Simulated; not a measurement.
# Ni2CeSi2, PBE: a self-consistent calculation at fixed positions

Program: an electronic-structure code (development build), plane waves with its own PAW datasets. The cell is a known structure type with other elements put in, at an estimated volume. It was generated, and needn't be a real material.

## Input

Lengths are in Å, energies in eV and positions fractional. Keys for the starting density, mixing and convergence are left out.

```yaml
crystal:
  lattice:
    - [0.0, 4.046781, 0.0]
    - [4.046781, 0.0, 0.0]
    - [2.02339, 2.02339, -4.876994]
  atoms:
    - { symbol: Ni, position: [0.75, 0.25, 0.5] }
    - { symbol: Ni, position: [0.25, 0.75, 0.5] }
    - { symbol: Ce, position: [0.0, 0.0, 0.0] }
    - { symbol: Si, position: [0.372, 0.372, 0.256] }
    - { symbol: Si, position: [0.628, 0.628, 0.744] }
kpoints:
  mp_grid: { grid: [5, 5, 4], shift: [0.0, 0.0, 0.0] }
magnetization:
  spin_polarized: false
scf:
  occupations: { method: fermi_dirac }
  lower_state_search: "off"
hamiltonian:
  pseudopotentials: { kind: paw }
  xc: pbe
basis:
  ecutwfc: 420
```

## Result

- Free energy: -19530.7557 eV per cell, -3906.1511 eV per atom (its zero depends on the PAW datasets)
- Energy extrapolated to zero smearing: -19530.6461 eV per cell
- Valence electrons: 56
- k-points at the start of the run: 33
- Spin: not polarised

Electrons near each atom are the smooth valence density's integral over a sphere (radii in Å: Ni 1.38, Ce 1.40, Si 1.40). The spheres may overlap, only waves up to 11 Å⁻¹ are summed, and the values aren't ionic charges.

| Atom | Electrons |
|---|---|
| Ni 1 | 17.85 |
| Ni 2 | 17.85 |
| Ce 3 | 9.32 |
| Si 4 | 3.61 |
| Si 5 | 3.61 |

Long-wave Fourier components of the smooth valence density, as its integral over the cell times exp(-iG·r), in electrons:

| h k l | d, Å | Re | Im |
|---|---|---|---|
| 0 0 1 | 4.877 | -24.2 | 0.00 |
| 0 1 0 | 3.738 | 3.78 | 0.00 |
| 0 1 1 | 3.738 | 3.78 | 0.00 |
| 1 0 0 | 3.738 | 3.78 | 0.00 |
| 1 0 1 | 3.738 | 3.78 | 0.00 |
| 1 -1 0 | 2.861 | -20.7 | 0.00 |
| 1 1 1 | 2.861 | -20.7 | 0.00 |
| 0 1 2 | 2.535 | 4.06 | 0.00 |
| 0 1 -1 | 2.535 | 4.06 | 0.00 |
| 1 0 2 | 2.535 | 4.06 | 0.00 |
| 1 0 -1 | 2.535 | 4.06 | 0.00 |
| 1 1 2 | 2.468 | 27.3 | 0.00 |
| 1 -1 1 | 2.468 | 27.3 | 0.00 |
| 1 -1 -1 | 2.468 | 27.3 | 0.00 |

This state isn't known to be the ground state.
